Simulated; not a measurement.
# Cd2, B3LYP5: a self-consistent calculation at fixed positions

Program: an electronic-structure code (development build), plane waves with its own PAW datasets. The system is an isolated atom, molecule or cluster in a periodic box.

## Input

Lengths are in Å, energies in eV and positions fractional. Keys for the starting density, mixing and convergence are left out.

```yaml
crystal:
  lattice:
    - [10.172241, 0.0, 0.0]
    - [0.0, 8.718266, 0.0]
    - [0.0, 0.0, 8.998833]
  atoms:
    - { symbol: Cd, position: [0.604192218, 0.534100587, 0.57212874], spin: 1.0 }
    - { symbol: Cd, position: [0.395807782, 0.465899413, 0.42787126], spin: 1.0 }
kpoints:
  mp_grid: { grid: [1, 1, 1], shift: [0, 0, 0] }
magnetization:
  spin_polarized: true
scf:
  occupations: { method: gaussian, width: 0.0192 }
hamiltonian:
  pseudopotentials: { kind: paw }
  xc: b3lyp5
basis:
  ecutwfc: 420
```

## Result

- Free energy: -16524.6847 eV per cell, -8262.3423 eV per atom (its zero depends on the PAW datasets)
- Valence electrons: 40
- k-points at the start of the run: 1
- Spin: collinear, with every site's spin moment under 0.01 μB

Electrons near each atom are the smooth valence density's integral over a sphere (radii in Å: Cd 1.40). The spheres may overlap, only waves up to 11 Å⁻¹ are summed, and the values aren't ionic charges.

| Atom | Electrons |
|---|---|
| Cd 1 | 18.70 |
| Cd 2 | 18.70 |

Long-wave Fourier components of the smooth valence density, as its integral over the cell times exp(-iG·r), in electrons:

| h k l | d, Å | Re | Im |
|---|---|---|---|
| 1 0 0 | 10.172 | -30.3 | 0.00 |
| 0 0 1 | 8.999 | -34.1 | 0.00 |
| 0 1 0 | 8.718 | -37.0 | 0.00 |
| 1 0 1 | 6.740 | 16.1 | 0.00 |
| 1 0 -1 | 6.740 | 35.8 | 0.00 |
| 1 1 0 | 6.620 | 23.4 | 0.00 |
| 1 -1 0 | 6.620 | 32.9 | 0.00 |
| 0 1 1 | 6.262 | 28.2 | 0.00 |
| 0 1 -1 | 6.262 | 35.0 | 0.00 |
| 1 1 1 | 5.332 | -8.42 | 0.00 |
| 1 1 -1 | 5.332 | -31.8 | 0.00 |
| 1 -1 1 | 5.332 | -21.7 | 0.00 |
| 1 -1 -1 | 5.332 | -34.8 | 0.00 |
| 2 0 0 | 5.086 | 8.74 | 0.00 |

This state isn't known to be the ground state.
